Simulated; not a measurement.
# GaMn2, r2SCAN: a self-consistent calculation at fixed positions

Program: an electronic-structure code (development build), plane waves with its own PAW datasets. The cell is a known structure type with other elements put in, then strained and with its atoms displaced. It was generated, and needn't be a real material.

## Input

Lengths are in Å, energies in eV and positions fractional. Keys for the starting density, mixing and convergence are left out.

```yaml
crystal:
  lattice:
    - [0.034546, 3.042582, 3.00083]
    - [3.058116, -0.075048, 3.110424]
    - [3.028509, 3.122569, -0.045441]
  atoms:
    - { symbol: Ga, position: [0.036743, 0.9631, 0.018437] }
    - { symbol: Mn, position: [0.235424, 0.210845, 0.315076] }
    - { symbol: Mn, position: [0.727012, 0.787463, 0.739812] }
kpoints:
  mp_grid: { grid: [5, 5, 5], shift: [0.5, 0.0, 0.0] }
magnetization:
  spin_polarized: false
scf:
  occupations: { method: fermi_dirac }
  lower_state_search: "off"
hamiltonian:
  pseudopotentials: { kind: paw }
  xc: r2scan
basis:
  ecutwfc: 500
```

## Result

- Free energy: -11592.8651 eV per cell, -3864.2884 eV per atom (its zero depends on the PAW datasets)
- Energy extrapolated to zero smearing: -11592.7025 eV per cell
- Valence electrons: 43
- k-points at the start of the run: 63
- Spin: not polarised

Electrons near each atom are the smooth valence density's integral over a sphere (radii in Å: Ga 1.40, Mn 1.40). The spheres may overlap, only waves up to 11 Å⁻¹ are summed, and the values aren't ionic charges.

| Atom | Electrons |
|---|---|
| Ga 1 | 12.22 |
| Mn 2 | 14.08 |
| Mn 3 | 14.13 |

Long-wave Fourier components of the smooth valence density, as its integral over the cell times exp(-iG·r), in electrons:

| h k l | d, Å | Re | Im |
|---|---|---|---|
| 0 1 0 | 3.631 | 15.3 | 2.34 |
| 0 0 1 | 3.583 | 4.51 | -0.21 |
| 1 1 1 | 3.517 | 10.3 | -1.16 |
| 1 0 0 | 3.464 | 8.87 | -2.33 |
| 1 0 1 | 3.117 | -11.6 | -2.08 |
| 1 1 0 | 3.075 | -11.1 | -2.53 |
| 0 1 1 | 3.026 | -11.4 | 4.54 |
| 0 1 -1 | 2.246 | 21.7 | 5.18 |
| 1 2 1 | 2.180 | 23.2 | 0.16 |
| 1 1 2 | 2.174 | 22.4 | -5.11 |
| 1 -1 0 | 2.168 | 22.1 | -1.53 |
| 2 1 1 | 2.136 | 22.7 | -1.36 |
| 1 0 -1 | 2.134 | 22.1 | 3.63 |
| 1 -1 1 | 1.901 | -1.39 | -3.23 |

This state isn't known to be the ground state.
